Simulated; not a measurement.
# SnMn3N, a composed functional: a self-consistent calculation at fixed positions

Program: an electronic-structure code (development build), plane waves with its own PAW datasets. The cell is a known structure type with other elements put in, at an estimated volume. It was generated, and needn't be a real material.

## Input

Lengths are in Å, energies in eV and positions fractional. Keys for the starting density, mixing and convergence are left out.

```yaml
crystal:
  lattice:
    - [4.08832694, 0.0, 0.0]
    - [0.0, 4.08832694, 0.0]
    - [0.0, 0.0, 4.08832694]
  atoms:
    - { symbol: Sn, position: [0.0, 0.0, 0.0] }
    - { symbol: Mn, position: [0.0, 0.5, 0.5], spin: 4.5 }
    - { symbol: Mn, position: [0.5, 0.0, 0.5], spin: -4.5 }
    - { symbol: Mn, position: [0.5, 0.5, 0.0], spin: 4.5 }
    - { symbol: "N", position: [0.5, 0.5, 0.5] }
kpoints:
  mp_grid: { grid: [5, 5, 5], shift: [0, 0, 0] }
magnetization:
  spin_polarized: true
scf:
  occupations: { method: cold, width: 0.0483 }
hamiltonian:
  pseudopotentials: { kind: paw }
  xc:
    exchange: hjs_pbesol
    correlation: pbesol
    exx: { coeff: 0.176, omega: 0.28 }
basis:
  ecutwfc: 420
```

## Result

- Free energy: -17969.8649 eV per cell, -3593.9730 eV per atom (its zero depends on the PAW datasets)
- Energy extrapolated to zero smearing: -17969.8649 eV per cell
- Valence electrons: 64
- k-points at the start of the run: 18
- Spin: collinear
- Total spin moment of the cell: about 3.7 μB

Electrons near each atom are the smooth valence density's integral over a sphere (radii in Å: Sn 1.40, Mn 1.40, N 1.02). The spheres may overlap, only waves up to 11 Å⁻¹ are summed, and the values aren't ionic charges. The spin moments are the program's own, from other spheres that don't overlap.

| Atom | Electrons | Spin moment, μB |
|---|---|---|
| Sn 1 | 12.50 | -0.04 |
| Mn 2 | 14.57 | 3.36 |
| Mn 3 | 14.58 | -3.39 |
| Mn 4 | 14.57 | 3.36 |
| N 5 | 5.04 | -0.03 |

Long-wave Fourier components of the smooth valence density, as its integral over the cell times exp(-iG·r), in electrons:

| h k l | d, Å | Re | Im |
|---|---|---|---|
| 0 0 1 | 4.088 | -5.93 | 0.00 |
| 0 1 0 | 4.088 | -5.89 | 0.00 |
| 1 0 0 | 4.088 | -5.93 | 0.00 |
| 0 1 1 | 2.891 | 1.07 | 0.00 |
| 0 1 -1 | 2.891 | 1.07 | 0.00 |
| 1 0 1 | 2.891 | 1.05 | 0.00 |
| 1 0 -1 | 2.891 | 1.05 | 0.00 |
| 1 1 0 | 2.891 | 1.07 | 0.00 |
| 1 -1 0 | 2.891 | 1.07 | 0.00 |
| 1 1 1 | 2.360 | 29.9 | 0.00 |
| 1 1 -1 | 2.360 | 29.9 | 0.00 |
| 1 -1 1 | 2.360 | 29.9 | 0.00 |
| 1 -1 -1 | 2.360 | 29.9 | 0.00 |
| 0 0 2 | 2.044 | 30.5 | 0.00 |

This state isn't known to be the ground state.
